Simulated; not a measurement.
# Al2Cl4, a composed functional: a self-consistent calculation at fixed positions

Program: an electronic-structure code (development build), plane waves with its own PAW datasets. The cell is a known structure type with other elements put in, at an estimated volume. It was generated, and needn't be a real material.

## Input

Lengths are in Å, energies in eV and positions fractional. Keys for the starting density, mixing and convergence are left out.

```yaml
crystal:
  lattice:
    - [5.035123, 0.0, 0.0]
    - [-2.517562, 4.360547, 0.0]
    - [0.0, 0.0, 6.321113]
  atoms:
    - { symbol: Al, position: [0.3333, 0.6667, 0.25] }
    - { symbol: Al, position: [0.6666, 0.3333, 0.75] }
    - { symbol: Cl, position: [0.3333, 0.6667, 0.75] }
    - { symbol: Cl, position: [0.6666, 0.3333, 0.25] }
    - { symbol: Cl, position: [0.0, 0.0, 0.0] }
    - { symbol: Cl, position: [0.0, 0.0, 0.5] }
kpoints:
  mp_grid: { grid: [3, 3, 2], shift: [0, 0, 0] }
magnetization:
  spin_polarized: false
scf:
  occupations: { method: fermi_dirac }
hamiltonian:
  pseudopotentials: { kind: paw }
  xc: { exchange: pbesol, correlation: pbesol, exx: { coeff: 0.235 } }
basis:
  ecutwfc: 420
```

## Result

The hybrid ran on the mesh above. Its free energy and density were then corrected to a 4×4×3 mesh, by adding the change that a PBEsol run showed between the two meshes.

- Free energy: -5324.7096 eV per cell, -887.4516 eV per atom (its zero depends on the PAW datasets)
- Valence electrons: 34
- k-points at the start of the run: 8
- Spin: not polarised

Electrons near each atom are the smooth valence density's integral over a sphere (radii in Å: Al 1.40, Cl 1.28). The spheres may overlap, only waves up to 11 Å⁻¹ are summed, and the values aren't ionic charges.

| Atom | Electrons |
|---|---|
| Al 1 | 1.28 |
| Al 2 | 1.28 |
| Cl 3 | 6.10 |
| Cl 4 | 6.10 |
| Cl 5 | 6.12 |
| Cl 6 | 6.12 |

Long-wave Fourier components of the smooth valence density, as its integral over the cell times exp(-iG·r), in electrons:

| h k l | d, Å | Re | Im |
|---|---|---|---|
| 0 1 0 | 4.361 | 4.22 | 0.00 |
| 1 0 0 | 4.361 | 4.20 | -0.01 |
| 1 -1 0 | 4.361 | 4.20 | -0.01 |
| 0 1 1 | 3.589 | -6.35 | 0.00 |
| 0 1 -1 | 3.589 | 6.35 | 0.00 |
| 1 0 1 | 3.589 | 6.35 | 0.01 |
| 1 0 -1 | 3.589 | -6.35 | -0.01 |
| 1 -1 1 | 3.589 | -6.35 | -0.01 |
| 1 -1 -1 | 3.589 | 6.35 | 0.01 |
| 0 0 2 | 3.161 | -0.80 | 0.00 |
| 0 1 2 | 2.559 | 8.05 | 0.00 |
| 0 1 -2 | 2.559 | 8.05 | 0.00 |
| 1 0 2 | 2.559 | 8.05 | 0.00 |
| 1 0 -2 | 2.559 | 8.05 | 0.00 |

This state isn't known to be the ground state.
